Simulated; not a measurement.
# Ni3S3As3, a composed functional: a self-consistent calculation at fixed positions

Program: an electronic-structure code (development build), plane waves with its own PAW datasets. The cell is a known structure type with other elements put in, at an estimated volume. It was generated, and needn't be a real material.

## Input

Lengths are in Å, energies in eV and positions fractional. Keys for the starting density, mixing and convergence are left out.

```yaml
crystal:
  lattice:
    - [6.580603, 0.0, 0.0]
    - [-3.290302, 5.698973, 0.0]
    - [0.0, 0.0, 3.940597]
  atoms:
    - { symbol: Ni, position: [0.2515, 0.0, 0.0] }
    - { symbol: Ni, position: [0.7485, 0.7485, 0.0] }
    - { symbol: Ni, position: [0.0, 0.2515, 0.0] }
    - { symbol: S, position: [0.5729, 0.0, 0.5] }
    - { symbol: S, position: [0.4271, 0.4271, 0.5] }
    - { symbol: S, position: [0.0, 0.5729, 0.5] }
    - { symbol: As, position: [0.0, 0.0, 0.5] }
    - { symbol: As, position: [0.3333, 0.6667, 0.0] }
    - { symbol: As, position: [0.6667, 0.3333, 0.0] }
kpoints:
  mp_grid: { grid: [3, 3, 5], shift: [0.0, 0.0, 0.0] }
magnetization:
  spin_polarized: false
scf:
  occupations: { method: cold, width: 0.0169 }
  lower_state_search: "off"
hamiltonian:
  pseudopotentials: { kind: paw }
  xc: { exchange: { rpw86: 0.8, slater: 0.2 }, correlation: lyp }
basis:
  ecutwfc: 420
```

## Result

- Free energy: -34812.4186 eV per cell, -3868.0465 eV per atom (its zero depends on the PAW datasets)
- Energy extrapolated to zero smearing: -34812.4181 eV per cell
- Valence electrons: 117
- k-points at the start of the run: 12
- Spin: not polarised

Electrons near each atom are the smooth valence density's integral over a sphere (radii in Å: Ni 1.38, S 1.32, As 1.40). The spheres may overlap, only waves up to 11 Å⁻¹ are summed, and the values aren't ionic charges.

| Atom | Electrons |
|---|---|
| Ni 1 | 17.48 |
| Ni 2 | 17.48 |
| Ni 3 | 17.48 |
| S 4 | 5.18 |
| S 5 | 5.18 |
| S 6 | 5.18 |
| As 7 | 14.05 |
| As 8 | 13.90 |
| As 9 | 13.90 |

Long-wave Fourier components of the smooth valence density, as the integral over the cell of the density times exp(-iG·r), in electrons:

| h k l | d, Å | Re | Im |
|---|---|---|---|
| 0 1 0 | 5.699 | 12.4 | 0.00 |
| 1 0 0 | 5.699 | 12.4 | 0.00 |
| 1 -1 0 | 5.699 | 12.4 | 0.00 |
| 0 0 1 | 3.941 | 45.8 | 0.00 |
| 1 1 0 | 3.290 | 13.7 | -23.6 |
| 1 -2 0 | 3.290 | 13.7 | -23.6 |
| 2 -1 0 | 3.290 | 13.7 | 23.6 |
| 0 1 1 | 3.241 | -4.77 | 0.00 |
| 0 1 -1 | 3.241 | -4.77 | 0.00 |
| 1 0 1 | 3.241 | -4.77 | 0.00 |
| 1 0 -1 | 3.241 | -4.77 | 0.00 |
| 1 -1 1 | 3.241 | -4.78 | 0.00 |
| 1 -1 -1 | 3.241 | -4.78 | 0.00 |
| 0 2 0 | 2.849 | -7.96 | 0.00 |

This state isn't known to be the ground state. Spin polarisation was switched off, and a magnetic state may lie much lower.
